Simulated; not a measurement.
# Mn2Sb2Zn, r2SCANh: a self-consistent calculation at fixed positions

Program: an electronic-structure code (development build), plane waves with its own PAW datasets. The cell is a known structure type with other elements put in, then strained and with its atoms displaced. It was generated, and needn't be a real material.

## Input

Lengths are in Å, energies in eV and positions fractional. Keys for the starting density, mixing and convergence are left out.

```yaml
crystal:
  lattice:
    - [4.320065, 0.019688, -0.007146]
    - [-2.142982, 3.729366, 0.011711]
    - [-0.011457, 0.015065, 7.005692]
  atoms:
    - { symbol: Mn, position: [0.328519, 0.692063, 0.371824] }
    - { symbol: Mn, position: [0.679601, 0.345893, 0.6522] }
    - { symbol: Sb, position: [0.338346, 0.693308, 0.762467] }
    - { symbol: Sb, position: [0.611884, 0.302354, 0.242148] }
    - { symbol: Zn, position: [0.030947, 0.038386, 0.997094] }
kpoints:
  mp_grid: { grid: [3, 3, 2], shift: [0, 0, 0] }
magnetization:
  spin_polarized: false
scf:
  occupations: { method: fermi_dirac }
hamiltonian:
  pseudopotentials: { kind: paw }
  xc: r2scanh
basis:
  ecutwfc: 500
```

## Result

The hybrid ran on the mesh above. Its free energy and density were then corrected to a 5×5×3 mesh, by adding the change that an r2SCAN run showed between the two meshes.

- Free energy: -24122.9464 eV per cell, -4824.5893 eV per atom (its zero depends on the PAW datasets)
- Valence electrons: 72
- k-points at the start of the run: 10
- Spin: not polarised

Electrons near each atom are the smooth valence density's integral over a sphere (radii in Å: Mn 1.40, Sb 1.40, Zn 1.40). The spheres may overlap, only waves up to 11 Å⁻¹ are summed, and the values aren't ionic charges.

| Atom | Electrons |
|---|---|
| Mn 1 | 14.30 |
| Mn 2 | 14.28 |
| Sb 3 | 13.24 |
| Sb 4 | 13.23 |
| Zn 5 | 10.89 |

Long-wave Fourier components of the smooth valence density, as its integral over the cell times exp(-iG·r), in electrons:

| h k l | d, Å | Re | Im |
|---|---|---|---|
| 0 0 1 | 7.006 | -4.91 | 1.51 |
| 1 0 0 | 3.756 | -14.9 | -3.72 |
| 0 1 0 | 3.739 | -8.70 | -1.05 |
| 1 -1 0 | 3.726 | -14.4 | -2.36 |
| 0 0 2 | 3.503 | -15.1 | 1.56 |
| 1 0 -1 | 3.311 | 15.0 | -3.34 |
| 1 0 1 | 3.309 | 13.4 | 1.30 |
| 0 1 1 | 3.305 | 11.3 | -6.12 |
| 1 -1 -1 | 3.296 | 19.0 | 1.82 |
| 0 1 -1 | 3.293 | 17.5 | -1.38 |
| 1 -1 1 | 3.283 | 13.6 | -1.18 |
| 1 0 -2 | 2.562 | 1.28 | -2.15 |
| 0 1 2 | 2.562 | -3.23 | 2.25 |
| 1 0 2 | 2.561 | 36.5 | -2.91 |

This state isn't known to be the ground state.
